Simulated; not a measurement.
# TaSe2, PBE: a self-consistent calculation at fixed positions

Program: an electronic-structure code (development build), plane waves with its own PAW datasets. The cell matches entry 2106934 of the Crystallography Open Database, at 1.047 times its volume per atom.

## Input

Lengths are in Å, energies in eV and positions fractional. Keys for the starting density, mixing and convergence are left out.

```yaml
crystal:
  lattice:
    - [-3.474, 0.0, 0.0]
    - [1.737, 0.0, 12.359053]
    - [1.737, 3.031246, 0.0]
  atoms:
    - { symbol: Ta, position: [0.0, 0.0, 0.0] }
    - { symbol: Se, position: [0.26563, 0.86326, 0.668] }
    - { symbol: Se, position: [0.40237, 0.13674, 0.668] }
kpoints:
  mp_grid: { grid: [6, 2, 6], shift: [0.0, 0.5, 0.5] }
magnetization:
  spin_polarized: false
scf:
  occupations: { method: fermi_dirac }
  lower_state_search: "off"
hamiltonian:
  pseudopotentials: { kind: paw }
  xc: pbe
basis:
  ecutwfc: 420
```

## Result

- Free energy: -20872.8906 eV per cell, -6957.6302 eV per atom (its zero depends on the PAW datasets)
- Energy extrapolated to zero smearing: -20872.8536 eV per cell
- Valence electrons: 45
- k-points at the start of the run: 21
- Spin: not polarised

Electrons near each atom are the smooth valence density's integral over a sphere (radii in Å: Ta 1.40, Se 1.40). The spheres may overlap, only waves up to 11 Å⁻¹ are summed, and the values aren't ionic charges.

| Atom | Electrons |
|---|---|
| Ta 1 | 11.15 |
| Se 2 | 15.11 |
| Se 3 | 15.11 |

Long-wave Fourier components of the smooth valence density, as its integral over the cell times exp(-iG·r), in electrons:

| h k l | d, Å | Re | Im |
|---|---|---|---|
| 0 1 0 | 12.359 | 32.7 | 0.00 |
| 0 2 0 | 6.179 | 6.53 | 0.00 |
| 0 3 0 | 4.120 | -12.9 | 0.00 |
| 0 4 0 | 3.090 | -14.6 | 0.00 |
| 0 0 1 | 3.031 | -4.21 | 19.1 |
| 1 0 0 | 2.992 | -3.47 | -17.1 |
| 1 0 -1 | 2.992 | -3.47 | 17.1 |
| 1 -1 0 | 2.992 | -3.47 | -17.1 |
| 1 -1 -1 | 2.992 | -3.47 | 17.1 |
| 0 1 1 | 2.944 | -0.57 | 12.3 |
| 0 1 -1 | 2.944 | -0.57 | -12.3 |
| 1 1 0 | 2.831 | 3.10 | -5.06 |
| 1 1 -1 | 2.831 | 3.10 | 5.06 |
| 1 -2 0 | 2.831 | 3.10 | -5.06 |

This state isn't known to be the ground state.
